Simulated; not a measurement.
# O8Cd2Mo2, LDA with spin-orbit coupling: a self-consistent calculation at fixed positions

Program: an electronic-structure code (development build), plane waves with its own PAW datasets. The cell is strained, with displaced atoms. It was generated, and needn't be a real material.

## Input

Lengths are in Å, energies in eV and positions fractional. Keys for the starting density, mixing and convergence are left out.

```yaml
crystal:
  lattice:
    - [0.002178, 5.236683, -0.030785]
    - [5.260437, 0.002178, 0.002427]
    - [2.628681, 2.652745, -5.705168]
  atoms:
    - { symbol: O, position: [0.237504, 0.343665, 0.813945] }
    - { symbol: O, position: [0.084427, 0.190616, 0.319537] }
    - { symbol: O, position: [0.952746, 0.847945, 0.812652] }
    - { symbol: O, position: [0.589185, 0.491918, 0.309734] }
    - { symbol: O, position: [0.505284, 0.912221, 0.69975] }
    - { symbol: O, position: [0.656341, 0.045599, 0.19401] }
    - { symbol: O, position: [0.795769, 0.399931, 0.689561] }
    - { symbol: O, position: [0.162155, 0.778612, 0.188884] }
    - { symbol: Cd, position: [0.511029, 0.522993, 0.988265] }
    - { symbol: Cd, position: [0.256521, 0.740208, 0.501346] }
    - { symbol: Mo, position: [0.004805, 0.994866, 0.008348] }
    - { symbol: Mo, position: [0.752781, 0.261281, 0.494873] }
kpoints:
  mp_grid: { grid: [4, 4, 3], shift: [0.5, 0.0, 0.0] }
magnetization:
  noncollinear: true
  spin_orbit: true
scf:
  occupations: { method: fermi_dirac, width: 0.0223 }
hamiltonian:
  pseudopotentials: { kind: paw_fr }
  xc: lda
basis:
  ecutwfc: 420
```

## Result

- Free energy: -30370.1644 eV per cell, -2530.8470 eV per atom (its zero depends on the PAW datasets)
- Energy extrapolated to zero smearing: -30370.1644 eV per cell
- Valence electrons: 116
- k-points at the start of the run: 24
- Spin: spinor wavefunctions, with every site's spin moment under 0.01 μB

Electrons near each atom are the smooth valence density's integral over a sphere (radii in Å: O 0.95, Cd 1.40, Mo 1.40). The spheres may overlap, only waves up to 11 Å⁻¹ are summed, and the values aren't ionic charges.

| Atom | Electrons |
|---|---|
| O 1 | 5.62 |
| O 2 | 5.64 |
| O 3 | 5.60 |
| O 4 | 5.62 |
| O 5 | 5.60 |
| O 6 | 5.62 |
| O 7 | 5.64 |
| O 8 | 5.68 |
| Cd 9 | 18.54 |
| Cd 10 | 18.55 |
| Mo 11 | 13.62 |
| Mo 12 | 13.60 |

Long-wave Fourier components of the smooth valence density, as its integral over the cell times exp(-iG·r), in electrons:

| h k l | d, Å | Re | Im |
|---|---|---|---|
| 0 0 1 | 5.691 | 0.08 | 0.64 |
| 1 0 1 | 4.778 | -3.58 | 3.41 |
| 0 1 0 | 4.777 | -4.70 | 6.98 |
| 0 1 1 | 4.773 | -2.39 | -3.38 |
| 1 0 0 | 4.736 | -5.05 | -3.76 |
| 1 1 1 | 3.713 | -1.04 | -3.06 |
| 1 -1 0 | 3.710 | 0.25 | 1.51 |
| 1 -1 1 | 3.120 | 42.8 | -0.45 |
| 1 1 2 | 3.120 | 42.2 | -1.99 |
| 1 1 0 | 3.099 | 43.6 | -3.99 |
| 1 -1 -1 | 3.095 | 42.4 | -0.64 |
| 1 0 2 | 3.090 | -1.95 | -4.07 |
| 0 1 -1 | 3.078 | -0.17 | 2.64 |
| 0 1 2 | 3.076 | -3.56 | 1.13 |

This state isn't known to be the ground state.
